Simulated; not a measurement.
# Te2S4Cu2Mg, r2SCAN: a self-consistent calculation at fixed positions

Program: an electronic-structure code (development build), plane waves with its own PAW datasets. The cell is a crystal's, with a point defect. It was generated, and needn't be a real material.

## Input

Lengths are in Å, energies in eV and positions fractional. Keys for the starting density, mixing and convergence are left out.

```yaml
crystal:
  lattice:
    - [0.033716, 5.788988, -0.066041]
    - [5.809877, 0.033716, -0.082041]
    - [3.003918, 2.977457, -5.850842]
  atoms:
    - { symbol: Te, position: [0.516165, 0.5052, 0.994146] }
    - { symbol: Te, position: [0.24924, 0.757918, 0.511129] }
    - { symbol: S, position: [0.369568, 0.318073, 0.753508] }
    - { symbol: S, position: [0.681208, 0.130767, 0.252721] }
    - { symbol: S, position: [0.883097, 0.915261, 0.761507] }
    - { symbol: S, position: [0.064263, 0.617164, 0.250185] }
    - { symbol: Cu, position: [0.996053, 0.994663, 0.004224] }
    - { symbol: Cu, position: [0.748061, 0.255514, 0.493488] }
    - { symbol: Mg, position: [0.346917, 0.252707, 0.43627] }
kpoints:
  mp_grid: { grid: [4, 4, 3], shift: [0.0, 0.5, 0.0] }
magnetization:
  spin_polarized: false
scf:
  occupations: { method: fermi_dirac }
  lower_state_search: "off"
hamiltonian:
  pseudopotentials: { kind: paw }
  xc: r2scan
basis:
  ecutwfc: 500
```

## Result

- Free energy: -32799.8586 eV per cell, -3644.4287 eV per atom (its zero depends on the PAW datasets)
- Energy extrapolated to zero smearing: -32799.7667 eV per cell
- Valence electrons: 104
- k-points at the start of the run: 24
- Spin: not polarised

Electrons near each atom are the smooth valence density's integral over a sphere (radii in Å: Te 1.40, S 1.32, Cu 1.40, Mg 1.40). The spheres may overlap, only waves up to 11 Å⁻¹ are summed, and the values aren't ionic charges.

| Atom | Electrons |
|---|---|
| Te 1 | 14.04 |
| Te 2 | 14.01 |
| S 3 | 5.37 |
| S 4 | 5.49 |
| S 5 | 5.35 |
| S 6 | 5.33 |
| Cu 7 | 18.63 |
| Cu 8 | 18.71 |
| Mg 9 | 9.48 |

Long-wave Fourier components of the smooth valence density, as its integral over the cell times exp(-iG·r), in electrons:

| h k l | d, Å | Re | Im |
|---|---|---|---|
| 0 0 1 | 5.774 | -7.66 | -3.24 |
| 0 1 1 | 5.248 | 1.09 | 14.8 |
| 1 0 1 | 5.222 | 10.7 | 2.93 |
| 0 1 0 | 5.131 | 5.86 | -13.9 |
| 1 0 0 | 5.128 | 1.76 | 1.01 |
| 1 1 1 | 4.123 | 7.75 | -1.28 |
| 1 -1 0 | 4.077 | 6.70 | -7.42 |
| 1 1 2 | 3.414 | 43.4 | -14.4 |
| 1 -1 -1 | 3.336 | 46.7 | -4.90 |
| 1 -1 1 | 3.324 | 43.9 | 13.5 |
| 1 1 0 | 3.299 | 44.0 | 14.3 |
| 0 1 2 | 3.251 | 11.9 | -9.23 |
| 1 0 2 | 3.239 | 1.89 | -3.16 |
| 1 0 -1 | 3.172 | 8.70 | 2.04 |

This state isn't known to be the ground state.
